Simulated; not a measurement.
# C6F2H4, PBE: a self-consistent calculation at fixed positions

Program: an electronic-structure code (development build), plane waves with its own PAW datasets. The system is an isolated atom, molecule or cluster in a periodic box.

## Input

Lengths are in Å, energies in eV and positions fractional. Keys for the starting density, mixing and convergence are left out.

```yaml
crystal:
  lattice:
    - [13.711429, 0.0, 0.0]
    - [0.0, 15.131744, 0.0]
    - [0.0, 0.0, 13.402194]
  atoms:
    - { symbol: C, position: [0.475237118, 0.418586815, 0.513655915] }
    - { symbol: C, position: [0.426573271, 0.486202587, 0.568521731] }
    - { symbol: C, position: [0.452661786, 0.574227434, 0.555485352] }
    - { symbol: C, position: [0.52626817, 0.596146975, 0.48506773] }
    - { symbol: C, position: [0.573103991, 0.530928801, 0.43151907] }
    - { symbol: C, position: [0.547419967, 0.440158874, 0.446894382] }
    - { symbol: F, position: [0.448913827, 0.335996471, 0.52609368] }
    - { symbol: H, position: [0.370801096, 0.469314193, 0.620643247] }
    - { symbol: H, position: [0.415708668, 0.626330825, 0.59642203] }
    - { symbol: H, position: [0.543870825, 0.664003529, 0.473734819] }
    - { symbol: H, position: [0.629198904, 0.546686207, 0.379356753] }
    - { symbol: F, position: [0.592266733, 0.378371745, 0.394258684] }
kpoints:
  mp_grid: { grid: [1, 1, 1], shift: [0.0, 0.0, 0.0] }
magnetization:
  spin_polarized: false
scf:
  occupations: { method: fermi_dirac, width: 0.0483 }
  lower_state_search: "off"
hamiltonian:
  pseudopotentials: { kind: paw }
  xc: pbe
basis:
  ecutwfc: 420
```

## Result

- Free energy: -3184.1546 eV per cell, -265.3462 eV per atom (its zero depends on the PAW datasets)
- Energy extrapolated to zero smearing: -3184.1546 eV per cell
- Valence electrons: 42
- k-points at the start of the run: 1
- Spin: not polarised

Electrons near each atom are the smooth valence density's integral over a sphere (radii in Å: C 1.06, F 0.96, H 0.66). The spheres may overlap, only waves up to 11 Å⁻¹ are summed, and the values aren't ionic charges.

| Atom | Electrons |
|---|---|
| C 1 | 5.18 |
| C 2 | 4.68 |
| C 3 | 4.65 |
| C 4 | 4.70 |
| C 5 | 4.69 |
| C 6 | 5.12 |
| F 7 | 6.87 |
| H 8 | 0.89 |
| H 9 | 0.88 |
| H 10 | 0.90 |
| H 11 | 0.89 |
| F 12 | 6.86 |

Long-wave Fourier components of the smooth valence density, as its integral over the cell times exp(-iG·r), in electrons:

| h k l | d, Å | Re | Im |
|---|---|---|---|
| 0 1 0 | 15.132 | -33.1 | -8.15 |
| 1 0 0 | 13.711 | -37.6 | 1.43 |
| 0 0 1 | 13.402 | -37.6 | -2.74 |
| 1 1 0 | 10.161 | 29.9 | 5.77 |
| 1 -1 0 | 10.161 | 29.2 | -8.57 |
| 0 1 1 | 10.033 | 27.3 | 9.31 |
| 0 1 -1 | 10.033 | 31.6 | 5.02 |
| 1 0 1 | 9.584 | 39.9 | 1.42 |
| 1 0 -1 | 9.584 | 27.7 | -2.84 |
| 1 1 1 | 8.097 | -29.5 | -8.71 |
| 1 1 -1 | 8.097 | -23.0 | -2.24 |
| 1 -1 1 | 8.097 | -33.3 | 7.07 |
| 1 -1 -1 | 8.097 | -19.9 | 7.39 |
| 0 2 0 | 7.566 | 13.3 | 9.13 |

This state isn't known to be the ground state.
